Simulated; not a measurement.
# I6PdCs2, HSE06: a self-consistent calculation at fixed positions

Program: an electronic-structure code (development build), plane waves with its own PAW datasets. The cell is a known structure type with other elements put in, then strained and with its atoms displaced. It was generated, and needn't be a real material.

## Input

Lengths are in Å, energies in eV and positions fractional. Keys for the starting density, mixing and convergence are left out.

```yaml
crystal:
  lattice:
    - [-0.01002, 5.593617, 5.601586]
    - [5.58637, -0.003806, 5.595372]
    - [5.58946, 5.590493, -0.006896]
  atoms:
    - { symbol: I, position: [0.747676, 0.21663, 0.236115] }
    - { symbol: I, position: [0.213338, 0.768146, 0.221886] }
    - { symbol: I, position: [0.196124, 0.805617, 0.731151] }
    - { symbol: I, position: [0.729637, 0.257044, 0.772165] }
    - { symbol: I, position: [0.265657, 0.216659, 0.771835] }
    - { symbol: I, position: [0.753842, 0.739436, 0.246407] }
    - { symbol: Pd, position: [0.0232, 0.979672, 0.024491] }
    - { symbol: Cs, position: [0.258251, 0.212659, 0.260466] }
    - { symbol: Cs, position: [0.748056, 0.734397, 0.774693] }
kpoints:
  mp_grid: { grid: [2, 2, 2], shift: [0, 0, 0] }
magnetization:
  spin_polarized: false
scf:
  occupations: { method: fermi_dirac }
hamiltonian:
  pseudopotentials: { kind: paw }
  xc: hse06
basis:
  ecutwfc: 420
```

## Result

The hybrid ran on the mesh above. Its free energy and density were then corrected to a 3×3×3 mesh, by adding the change that a PBE run showed between the two meshes.

- Free energy: -63437.1083 eV per cell, -7048.5676 eV per atom (its zero depends on the PAW datasets)
- Valence electrons: 138
- k-points at the start of the run: 8
- Spin: not polarised

Electrons near each atom are the smooth valence density's integral over a sphere (radii in Å: I 1.40, Pd 1.40, Cs 1.40). The spheres may overlap, only waves up to 11 Å⁻¹ are summed, and the values aren't ionic charges.

| Atom | Electrons |
|---|---|
| I 1 | 15.14 |
| I 2 | 15.45 |
| I 3 | 15.12 |
| I 4 | 15.08 |
| I 5 | 15.08 |
| I 6 | 15.07 |
| Pd 7 | 17.66 |
| Cs 8 | 6.70 |
| Cs 9 | 6.70 |

Long-wave Fourier components of the smooth valence density, as its integral over the cell times exp(-iG·r), in electrons:

| h k l | d, Å | Re | Im |
|---|---|---|---|
| 1 0 0 | 6.470 | 20.7 | -1.03 |
| 0 0 1 | 6.465 | 23.2 | -2.54 |
| 0 1 0 | 6.460 | 28.3 | 1.81 |
| 1 1 1 | 6.454 | 21.6 | -1.39 |
| 1 1 0 | 5.602 | 31.4 | 1.55 |
| 1 0 1 | 5.594 | 30.2 | -4.14 |
| 0 1 1 | 5.593 | 32.4 | -1.46 |
| 1 0 -1 | 3.963 | -2.12 | 3.15 |
| 0 1 -1 | 3.959 | -2.97 | -0.04 |
| 2 1 1 | 3.958 | -2.73 | -1.02 |
| 1 -1 0 | 3.958 | 0.58 | -22.0 |
| 1 2 1 | 3.953 | -0.18 | -4.92 |
| 1 1 2 | 3.953 | -0.21 | -16.8 |
| 2 1 0 | 3.380 | 14.8 | -1.33 |

This state isn't known to be the ground state.
